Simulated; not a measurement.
# Th2Au4In2, PBE: a self-consistent calculation at fixed positions

Program: an electronic-structure code (development build), plane waves with its own PAW datasets. The cell is strained, with displaced atoms. It was generated, and needn't be a real material.

## Input

Lengths are in Å, energies in eV and positions fractional. Keys for the starting density, mixing and convergence are left out.

```yaml
crystal:
  lattice:
    - [-3.617773, -0.004872, 3.655914]
    - [3.573562, -0.00842, 3.611703]
    - [-0.003548, 7.174741, -0.013292]
  atoms:
    - { symbol: Th, position: [0.019754, 0.991348, 0.499861] }
    - { symbol: Th, position: [0.476405, 0.489023, 0.987908] }
    - { symbol: Au, position: [0.96157, 0.508833, 0.250485] }
    - { symbol: Au, position: [0.500162, 0.007661, 0.769499] }
    - { symbol: Au, position: [0.99976, 0.475239, 0.76544] }
    - { symbol: Au, position: [0.502931, 0.997332, 0.255356] }
    - { symbol: In, position: [0.014136, 0.957371, 0.970055] }
    - { symbol: In, position: [0.525831, 0.518592, 0.542896] }
kpoints:
  mp_grid: { grid: [4, 4, 3], shift: [0.5, 0.5, 0.0] }
magnetization:
  spin_polarized: false
scf:
  occupations: { method: fermi_dirac }
  lower_state_search: "off"
hamiltonian:
  pseudopotentials: { kind: paw }
  xc: pbe
basis:
  ecutwfc: 420
```

## Result

- Free energy: -90264.9159 eV per cell, -11283.1145 eV per atom (its zero depends on the PAW datasets)
- Energy extrapolated to zero smearing: -90264.8436 eV per cell
- Valence electrons: 126
- k-points at the start of the run: 24
- Spin: not polarised

Electrons near each atom are the smooth valence density's integral over a sphere (radii in Å: Th 1.40, Au 1.40, In 1.40). The spheres may overlap, only waves up to 11 Å⁻¹ are summed, and the values aren't ionic charges.

| Atom | Electrons |
|---|---|
| Th 1 | 8.49 |
| Th 2 | 8.56 |
| Au 3 | 17.84 |
| Au 4 | 17.95 |
| Au 5 | 17.96 |
| Au 6 | 17.83 |
| In 7 | 11.47 |
| In 8 | 11.45 |

Long-wave Fourier components of the smooth valence density, as its integral over the cell times exp(-iG·r), in electrons:

| h k l | d, Å | Re | Im |
|---|---|---|---|
| 0 0 1 | 7.175 | 3.36 | 5.76 |
| 1 0 0 | 5.143 | -0.36 | 2.76 |
| 0 1 0 | 5.080 | -0.12 | 1.79 |
| 1 0 -1 | 4.184 | 2.35 | -1.71 |
| 1 0 1 | 4.176 | 9.48 | -3.27 |
| 0 1 -1 | 4.153 | 2.20 | 1.51 |
| 0 1 1 | 4.140 | 8.77 | -0.90 |
| 1 1 0 | 3.634 | -26.3 | -4.00 |
| 1 -1 0 | 3.595 | -26.0 | -5.98 |
| 0 0 2 | 3.587 | -27.3 | 6.43 |
| 1 1 -1 | 3.246 | -1.30 | 0.67 |
| 1 1 1 | 3.237 | -2.73 | 8.69 |
| 1 -1 1 | 3.216 | -6.47 | 2.48 |
| 1 -1 -1 | 3.213 | 1.42 | -4.84 |

This state isn't known to be the ground state.
